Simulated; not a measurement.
# SnHfPdTePb, PBE: a self-consistent calculation at fixed positions

Program: an electronic-structure code (development build), plane waves with its own PAW datasets. The cell is a stack of two films. It was generated, and needn't be a real material.

## Input

Lengths are in Å, energies in eV and positions fractional. Keys for the starting density, mixing and convergence are left out.

```yaml
crystal:
  lattice:
    - [4.559978, 0.001744, 0.003141]
    - [2.281499, 3.941589, 0.004283]
    - [0.005798, 0.005781, 8.407988]
  atoms:
    - { symbol: Sn, position: [0.331429, 0.466514, 0.118159] }
    - { symbol: Hf, position: [0.684709, 0.786545, 0.321964] }
    - { symbol: Pd, position: [0.025108, 0.150991, 0.210169] }
    - { symbol: Te, position: [0.591715, 0.017193, 0.606625] }
    - { symbol: Pb, position: [0.252769, 0.669468, 0.842453] }
kpoints:
  mp_grid: { grid: [5, 5, 2], shift: [0.0, 0.0, 0.5] }
magnetization:
  spin_polarized: false
scf:
  occupations: { method: fermi_dirac }
  lower_state_search: "off"
hamiltonian:
  pseudopotentials: { kind: paw }
  xc: pbe
basis:
  ecutwfc: 420
```

## Result

- Free energy: -47604.1855 eV per cell, -9520.8371 eV per atom (its zero depends on the PAW datasets)
- Energy extrapolated to zero smearing: -47604.1504 eV per cell
- Valence electrons: 88
- k-points at the start of the run: 25
- Spin: not polarised

Electrons near each atom are the smooth valence density's integral over a sphere (radii in Å: Sn 1.40, Hf 1.40, Pd 1.40, Te 1.40, Pb 1.40). The spheres may overlap, only waves up to 11 Å⁻¹ are summed, and the values aren't ionic charges.

| Atom | Electrons |
|---|---|
| Sn 1 | 12.57 |
| Hf 2 | 23.92 |
| Pd 3 | 17.42 |
| Te 4 | 14.19 |
| Pb 5 | 12.06 |

Long-wave Fourier components of the smooth valence density, as its integral over the cell times exp(-iG·r), in electrons:

| h k l | d, Å | Re | Im |
|---|---|---|---|
| 0 0 1 | 8.408 | -1.61 | -27.3 |
| 0 0 2 | 4.204 | -25.5 | -3.62 |
| 1 1 0 | 3.948 | -11.2 | 5.15 |
| 1 0 0 | 3.946 | -8.96 | 4.37 |
| 0 1 0 | 3.941 | 9.86 | 13.1 |
| 1 1 1 | 3.576 | 6.39 | 12.7 |
| 1 0 1 | 3.573 | 22.1 | -31.9 |
| 1 1 -1 | 3.571 | 38.6 | -8.59 |
| 1 0 -1 | 3.571 | -1.80 | -15.2 |
| 0 1 1 | 3.570 | -18.2 | -9.16 |
| 0 1 -1 | 3.566 | -17.0 | -5.07 |
| 1 1 2 | 2.881 | 9.40 | 6.20 |
| 1 0 2 | 2.878 | -16.1 | -4.17 |
| 0 1 2 | 2.877 | -30.8 | -9.28 |

This state isn't known to be the ground state.
